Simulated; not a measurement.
# LaBAl2Ru2, PBE: a self-consistent calculation at fixed positions

Program: an electronic-structure code (development build), plane waves with its own PAW datasets. The cell is strained, with displaced atoms. It was generated, and needn't be a real material.

## Input

Lengths are in Å, energies in eV and positions fractional. Keys for the starting density, mixing and convergence are left out.

```yaml
crystal:
  lattice:
    - [4.014931, 0.022831, -0.012565]
    - [0.022831, 4.292855, 0.075941]
    - [-0.016895, 0.102107, 5.717328]
  atoms:
    - { symbol: La, position: [0.018946, 0.983692, 0.469598] }
    - { symbol: B, position: [0.987628, 0.005132, 0.02002] }
    - { symbol: Al, position: [0.445605, 0.528646, 0.294606] }
    - { symbol: Al, position: [0.501182, 0.49567, 0.758318] }
    - { symbol: Ru, position: [0.953939, 0.518639, 0.992528] }
    - { symbol: Ru, position: [0.444904, 0.007961, 0.011302] }
kpoints:
  mp_grid: { grid: [5, 4, 3], shift: [0.5, 0.0, 0.0] }
magnetization:
  spin_polarized: false
scf:
  occupations: { method: fermi_dirac }
  lower_state_search: "off"
hamiltonian:
  pseudopotentials: { kind: paw }
  xc: pbe
basis:
  ecutwfc: 420
```

## Result

- Free energy: -19240.5702 eV per cell, -3206.7617 eV per atom (its zero depends on the PAW datasets)
- Energy extrapolated to zero smearing: -19240.5295 eV per cell
- Valence electrons: 52
- k-points at the start of the run: 31
- Spin: not polarised

Electrons near each atom are the smooth valence density's integral over a sphere (radii in Å: La 1.40, B 1.15, Al 1.40, Ru 1.40). The spheres may overlap, only waves up to 11 Å⁻¹ are summed, and the values aren't ionic charges.

| Atom | Electrons |
|---|---|
| La 1 | 8.32 |
| B 2 | 3.41 |
| Al 3 | 2.36 |
| Al 4 | 2.58 |
| Ru 5 | 15.49 |
| Ru 6 | 15.62 |

Long-wave Fourier components of the smooth valence density, as its integral over the cell times exp(-iG·r), in electrons:

| h k l | d, Å | Re | Im |
|---|---|---|---|
| 0 0 1 | 5.715 | 21.7 | -2.10 |
| 0 1 0 | 4.291 | 5.77 | 1.67 |
| 1 0 0 | 4.015 | 5.77 | -1.65 |
| 0 1 1 | 3.491 | -2.86 | -2.45 |
| 0 1 -1 | 3.374 | -3.04 | 2.60 |
| 1 0 -1 | 3.295 | -1.87 | 0.15 |
| 1 0 1 | 3.275 | -3.35 | 0.20 |
| 1 1 0 | 2.948 | -12.3 | -4.41 |
| 1 -1 0 | 2.915 | -11.5 | -7.90 |
| 0 0 2 | 2.857 | 22.0 | 0.89 |
| 1 1 1 | 2.641 | -18.5 | -4.43 |
| 1 -1 -1 | 2.628 | -17.3 | -5.51 |
| 1 1 -1 | 2.599 | -18.0 | -3.32 |
| 1 -1 1 | 2.567 | -16.9 | -6.22 |

This state isn't known to be the ground state.
